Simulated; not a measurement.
# Cd4Sr4, PBE: a self-consistent calculation at fixed positions

Program: an electronic-structure code (development build), plane waves with its own PAW datasets. The cell is disordered. It was generated, and needn't be a real material.

## Input

Lengths are in Å, energies in eV and positions fractional. Keys for the starting density, mixing and convergence are left out.

```yaml
crystal:
  lattice:
    - [6.868328, 0.141885, 0.812745]
    - [-0.191902, 6.536074, -0.375478]
    - [0.479678, -0.186246, 6.373578]
  atoms:
    - { symbol: Cd, position: [0.675485, 0.480293, 0.141931] }
    - { symbol: Cd, position: [0.82969, 0.068119, 0.879113] }
    - { symbol: Cd, position: [0.169873, 0.994613, 0.076615] }
    - { symbol: Cd, position: [0.166502, 0.937976, 0.529416] }
    - { symbol: Sr, position: [0.56537, 0.208113, 0.542015] }
    - { symbol: Sr, position: [0.201552, 0.492691, 0.170683] }
    - { symbol: Sr, position: [0.992299, 0.508649, 0.709977] }
    - { symbol: Sr, position: [0.512231, 0.726524, 0.749986] }
kpoints:
  mp_grid: { grid: [3, 3, 3], shift: [0.0, 0.5, 0.0] }
magnetization:
  spin_polarized: false
scf:
  occupations: { method: fermi_dirac }
  lower_state_search: "off"
hamiltonian:
  pseudopotentials: { kind: paw }
  xc: pbe
basis:
  ecutwfc: 420
```

## Result

- Free energy: -47194.2130 eV per cell, -5899.2766 eV per atom (its zero depends on the PAW datasets)
- Energy extrapolated to zero smearing: -47194.1085 eV per cell
- Valence electrons: 120
- k-points at the start of the run: 14
- Spin: not polarised

Electrons near each atom are the smooth valence density's integral over a sphere (radii in Å: Cd 1.40, Sr 1.40). The spheres may overlap, only waves up to 11 Å⁻¹ are summed, and the values aren't ionic charges.

| Atom | Electrons |
|---|---|
| Cd 1 | 18.73 |
| Cd 2 | 18.73 |
| Cd 3 | 18.71 |
| Cd 4 | 18.73 |
| Sr 5 | 8.03 |
| Sr 6 | 8.05 |
| Sr 7 | 8.07 |
| Sr 8 | 8.08 |

Long-wave Fourier components of the smooth valence density, as its integral over the cell times exp(-iG·r), in electrons:

| h k l | d, Å | Re | Im |
|---|---|---|---|
| 1 0 0 | 6.790 | 13.5 | -3.03 |
| 0 1 0 | 6.524 | 18.3 | -1.97 |
| 0 0 1 | 6.253 | 16.9 | 4.07 |
| 1 0 1 | 5.110 | -4.74 | 21.4 |
| 0 1 -1 | 4.724 | 0.32 | -23.5 |
| 1 1 0 | 4.708 | 37.1 | -22.2 |
| 1 -1 0 | 4.701 | 5.49 | -23.5 |
| 0 1 1 | 4.330 | -5.96 | 10.9 |
| 1 0 -1 | 4.217 | 14.1 | 9.65 |
| 1 -1 1 | 4.167 | -12.3 | 2.13 |
| 1 1 1 | 3.893 | -2.75 | -9.77 |
| 1 1 -1 | 3.642 | 20.4 | -3.87 |
| 1 -1 -1 | 3.449 | 34.9 | 20.7 |
| 2 0 0 | 3.395 | -21.9 | -31.3 |

This state isn't known to be the ground state.
